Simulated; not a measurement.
# SbBaAg2Se3, r2SCAN: a self-consistent calculation at fixed positions

Program: an electronic-structure code (development build), plane waves with its own PAW datasets. The cell is a crystal's, with a point defect. It was generated, and needn't be a real material.

## Input

Lengths are in Å, energies in eV and positions fractional. Keys for the starting density, mixing and convergence are left out.

```yaml
crystal:
  lattice:
    - [-3.620378, 3.663851, 4.253287]
    - [3.469036, -3.714309, 4.168264]
    - [3.584997, 3.679927, -4.297692]
  atoms:
    - { symbol: Sb, position: [0.505769, 0.558249, 0.005809] }
    - { symbol: Ba, position: [0.006852, 0.984465, 0.99329] }
    - { symbol: Ag, position: [0.737104, 0.204635, 0.469328] }
    - { symbol: Ag, position: [0.316976, 0.775226, 0.540084] }
    - { symbol: Se, position: [0.830843, 0.796317, 0.351429] }
    - { symbol: Se, position: [0.167308, 0.520416, 0.999758] }
    - { symbol: Se, position: [0.531773, 0.177331, 0.992919] }
kpoints:
  mp_grid: { grid: [4, 4, 4], shift: [0.0, 0.5, 0.5] }
magnetization:
  spin_polarized: false
scf:
  occupations: { method: fermi_dirac }
  lower_state_search: "off"
hamiltonian:
  pseudopotentials: { kind: paw }
  xc: r2scan
total_charge: -2
basis:
  ecutwfc: 500
```

## Result

- Free energy: -44086.6471 eV per cell, -6298.0924 eV per atom (its zero depends on the PAW datasets)
- Energy extrapolated to zero smearing: -44086.5875 eV per cell
- Valence electrons: 113
- k-points at the start of the run: 32
- Spin: not polarised

Electrons near each atom are the smooth valence density's integral over a sphere (radii in Å: Sb 1.40, Ba 1.40, Ag 1.40, Se 1.40). The spheres may overlap, only waves up to 11 Å⁻¹ are summed, and the values aren't ionic charges.

| Atom | Electrons |
|---|---|
| Sb 1 | 14.06 |
| Ba 2 | 7.38 |
| Ag 3 | 18.04 |
| Ag 4 | 18.07 |
| Se 5 | 15.76 |
| Se 6 | 15.43 |
| Se 7 | 15.24 |

Long-wave Fourier components of the smooth valence density, as its integral over the cell times exp(-iG·r), in electrons:

| h k l | d, Å | Re | Im |
|---|---|---|---|
| 0 1 -1 | 5.567 | -26.5 | -11.4 |
| 1 0 -1 | 5.504 | -25.3 | -11.3 |
| 1 0 0 | 5.500 | -13.9 | 4.43 |
| 0 1 0 | 5.310 | -1.43 | 8.04 |
| 1 -1 0 | 5.111 | -17.3 | 7.60 |
| 0 0 1 | 5.060 | 5.87 | -9.57 |
| 1 1 -1 | 4.208 | -23.6 | 10.1 |
| 1 -1 1 | 3.672 | 17.5 | -12.9 |
| 1 -1 -1 | 3.525 | 20.8 | 8.52 |
| 1 1 -2 | 3.292 | 43.8 | 22.9 |
| 2 0 -1 | 3.278 | 38.1 | -34.5 |
| 0 2 -1 | 3.221 | 40.7 | -24.5 |
| 1 1 0 | 3.182 | 20.5 | 23.8 |
| 0 1 -2 | 3.055 | -8.47 | -13.1 |

This state isn't known to be the ground state.
